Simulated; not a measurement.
# I6Cs2TeC, PBE: a self-consistent calculation at fixed positions

Program: an electronic-structure code (development build), plane waves with its own PAW datasets. The cell is a crystal's, with a point defect. It was generated, and needn't be a real material.

## Input

Lengths are in Å, energies in eV and positions fractional. Keys for the starting density, mixing and convergence are left out.

```yaml
crystal:
  lattice:
    - [0.038786, 5.93989, 5.901463]
    - [5.876953, 0.021778, 5.918471]
    - [5.845686, 5.92563, 0.053045]
  atoms:
    - { symbol: I, position: [0.754802, 0.248248, 0.25226] }
    - { symbol: I, position: [0.258605, 0.740137, 0.257713] }
    - { symbol: I, position: [0.256156, 0.745361, 0.740611] }
    - { symbol: I, position: [0.748314, 0.234904, 0.7482] }
    - { symbol: I, position: [0.243751, 0.22951, 0.772891] }
    - { symbol: I, position: [0.74913, 0.751883, 0.242991] }
    - { symbol: Cs, position: [0.269074, 0.246334, 0.234957] }
    - { symbol: Cs, position: [0.74508, 0.753082, 0.744163] }
    - { symbol: Te, position: [0.014683, 0.001633, 0.993845] }
    - { symbol: C, position: [0.580709, 0.46556, 0.470651] }
kpoints:
  mp_grid: { grid: [3, 3, 3], shift: [0.0, 0.5, 0.5] }
magnetization:
  spin_polarized: false
scf:
  occupations: { method: fermi_dirac, width: 0.053 }
  lower_state_search: "off"
hamiltonian:
  pseudopotentials: { kind: paw }
  xc: pbe
total_charge: -2
basis:
  ecutwfc: 420
```

## Result

- Free energy: -63637.9445 eV per cell, -6363.7945 eV per atom (its zero depends on the PAW datasets)
- Energy extrapolated to zero smearing: -63637.9110 eV per cell
- Valence electrons: 142
- k-points at the start of the run: 14
- Spin: not polarised

Electrons near each atom are the smooth valence density's integral over a sphere (radii in Å: I 1.40, Cs 1.40, Te 1.40, C 1.06). The spheres may overlap, only waves up to 11 Å⁻¹ are summed, and the values aren't ionic charges.

| Atom | Electrons |
|---|---|
| I 1 | 15.13 |
| I 2 | 15.15 |
| I 3 | 15.15 |
| I 4 | 15.12 |
| I 5 | 15.18 |
| I 6 | 15.11 |
| Cs 7 | 6.70 |
| Cs 8 | 6.70 |
| Te 9 | 14.21 |
| C 10 | 3.14 |

Long-wave Fourier components of the smooth valence density, as its integral over the cell times exp(-iG·r), in electrons:

| h k l | d, Å | Re | Im |
|---|---|---|---|
| 1 1 1 | 6.836 | 6.96 | -0.57 |
| 0 1 0 | 6.803 | 13.2 | -0.63 |
| 1 0 0 | 6.776 | 9.20 | 0.47 |
| 0 0 1 | 6.754 | 11.7 | -0.26 |
| 1 0 1 | 5.922 | 33.4 | -2.07 |
| 1 1 0 | 5.883 | 33.7 | -2.91 |
| 0 1 1 | 5.842 | 33.3 | 1.61 |
| 2 1 1 | 4.186 | -1.60 | -6.16 |
| 1 2 1 | 4.170 | -1.17 | -0.34 |
| 1 1 2 | 4.161 | -1.10 | -0.96 |
| 0 1 -1 | 4.161 | -0.50 | -6.34 |
| 1 -1 0 | 4.156 | -1.84 | -0.29 |
| 1 0 -1 | 4.121 | -1.66 | -4.85 |
| 2 1 2 | 3.575 | 7.23 | -0.14 |

This state isn't known to be the ground state.
